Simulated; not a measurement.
# Na8, PBE: a self-consistent calculation at fixed positions

Program: an electronic-structure code (development build), plane waves with its own PAW datasets. The cell is strained, with displaced atoms. It was generated, and needn't be a real material.

## Input

Lengths are in Å, energies in eV and positions fractional. Keys for the starting density, mixing and convergence are left out.

```yaml
crystal:
  lattice:
    - [2.244083, 6.508066, 2.255772]
    - [6.355437, -2.05663, 2.294406]
    - [1.871073, -2.204501, -6.288871]
  atoms:
    - { symbol: Na, position: [0.956393, 0.985594, 0.932687] }
    - { symbol: Na, position: [0.509222, 0.9822, 0.466288] }
    - { symbol: Na, position: [0.249896, 0.494822, 0.225552] }
    - { symbol: Na, position: [0.724835, 0.506162, 0.724717] }
    - { symbol: Na, position: [0.379908, 0.244555, 0.879082] }
    - { symbol: Na, position: [0.859367, 0.235476, 0.357992] }
    - { symbol: Na, position: [0.139769, 0.726339, 0.652423] }
    - { symbol: Na, position: [0.580573, 0.753439, 0.084094] }
kpoints:
  mp_grid: { grid: [3, 3, 3], shift: [0.5, 0.0, 0.0] }
magnetization:
  spin_polarized: false
scf:
  occupations: { method: fermi_dirac }
  lower_state_search: "off"
hamiltonian:
  pseudopotentials: { kind: paw }
  xc: pbe
basis:
  ecutwfc: 420
```

## Result

- Free energy: -11891.2037 eV per cell, -1486.4005 eV per atom (its zero depends on the PAW datasets)
- Energy extrapolated to zero smearing: -11891.1429 eV per cell
- Valence electrons: 72
- k-points at the start of the run: 14
- Spin: not polarised

Electrons near each atom are the smooth valence density's integral over a sphere (radii in Å: Na 1.40). The spheres may overlap, only waves up to 11 Å⁻¹ are summed, and the values aren't ionic charges.

| Atom | Electrons |
|---|---|
| Na 1 | 8.22 |
| Na 2 | 8.22 |
| Na 3 | 8.21 |
| Na 4 | 8.22 |
| Na 5 | 8.22 |
| Na 6 | 8.21 |
| Na 7 | 8.22 |
| Na 8 | 8.23 |

Long-wave Fourier components of the smooth valence density, as its integral over the cell times exp(-iG·r), in electrons:

| h k l | d, Å | Re | Im |
|---|---|---|---|
| 0 1 0 | 6.968 | -0.08 | 1.68 |
| 1 0 0 | 6.254 | -4.26 | 0.97 |
| 1 0 -1 | 6.091 | -0.45 | -5.34 |
| 0 0 1 | 6.013 | 2.56 | 3.44 |
| 1 1 0 | 5.070 | 2.37 | 2.62 |
| 0 1 1 | 4.831 | -3.58 | 1.38 |
| 1 1 -1 | 4.678 | 0.83 | -0.26 |
| 1 -1 -1 | 4.499 | -1.49 | -3.50 |
| 1 -1 0 | 4.327 | -1.62 | 5.15 |
| 0 1 -1 | 4.317 | 3.66 | 1.02 |
| 2 0 -1 | 3.595 | 0.11 | 4.30 |
| 1 0 1 | 3.547 | -2.00 | 1.23 |
| 0 2 0 | 3.484 | 0.12 | -0.77 |
| 1 0 -2 | 3.458 | -2.42 | 0.93 |

This state isn't known to be the ground state.
